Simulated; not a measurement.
# La4S4, a composed functional: a self-consistent calculation at fixed positions

Program: an electronic-structure code (development build), plane waves with its own PAW datasets. The cell is a slab in vacuum. It was generated, and needn't be a real material.

## Input

Lengths are in Å, energies in eV and positions fractional. Keys for the starting density, mixing and convergence are left out.

```yaml
crystal:
  lattice:
    - [4.091293, 0.0, 0.0]
    - [2.00564, 3.663261, 0.0]
    - [0.0, 0.0, 22.123732]
  atoms:
    - { symbol: La, position: [0.937539, 0.895421, 0.030966] }
    - { symbol: La, position: [0.619652, 0.589827, 0.194431] }
    - { symbol: La, position: [0.299258, 0.23601, 0.3467] }
    - { symbol: La, position: [0.923039, 0.875911, 0.492681] }
    - { symbol: S, position: [0.232927, 0.260817, 0.120504] }
    - { symbol: S, position: [0.892442, 0.926537, 0.263812] }
    - { symbol: S, position: [0.544796, 0.560712, 0.423036] }
    - { symbol: S, position: [0.271801, 0.221689, 0.571367] }
kpoints:
  mp_grid: { grid: [5, 5, 1], shift: [0.5, 0.5, 0.0] }
magnetization:
  spin_polarized: false
scf:
  occupations: { method: fermi_dirac, width: 0.0169 }
  lower_state_search: "off"
hamiltonian:
  pseudopotentials: { kind: paw }
  xc: { exchange: r2scan, correlation: pbesol }
basis:
  ecutwfc: 500
```

## Result

- Free energy: -28749.4030 eV per cell, -3593.6754 eV per atom (its zero depends on the PAW datasets)
- Energy extrapolated to zero smearing: -28749.3990 eV per cell
- Valence electrons: 68
- k-points at the start of the run: 13
- Spin: not polarised

Electrons near each atom are the smooth valence density's integral over a sphere (radii in Å: La 1.40, S 1.32). The spheres may overlap, only waves up to 11 Å⁻¹ are summed, and the values aren't ionic charges.

| Atom | Electrons |
|---|---|
| La 1 | 8.10 |
| La 2 | 8.27 |
| La 3 | 8.26 |
| La 4 | 8.19 |
| S 5 | 5.45 |
| S 6 | 5.54 |
| S 7 | 5.60 |
| S 8 | 5.23 |

Long-wave Fourier components of the smooth valence density, as its integral over the cell times exp(-iG·r), in electrons:

| h k l | d, Å | Re | Im |
|---|---|---|---|
| 0 0 1 | 22.124 | -9.51 | -31.6 |
| 0 0 2 | 11.062 | 9.51 | -4.63 |
| 0 0 3 | 7.375 | -4.28 | -2.92 |
| 0 0 4 | 5.531 | 5.57 | -4.06 |
| 0 0 5 | 4.425 | 3.77 | -0.14 |
| 0 0 6 | 3.687 | 4.43 | -6.41 |
| 0 1 0 | 3.663 | 3.96 | 0.27 |
| 0 1 1 | 3.614 | 0.65 | 4.22 |
| 0 1 -1 | 3.614 | -0.15 | 0.97 |
| 1 0 0 | 3.589 | 3.00 | -0.78 |
| 1 1 0 | 3.555 | -2.36 | 5.98 |
| 1 0 1 | 3.542 | 4.42 | 5.16 |
| 1 0 -1 | 3.542 | 1.44 | 0.99 |
| 1 1 1 | 3.510 | 1.68 | -0.91 |

This state isn't known to be the ground state.
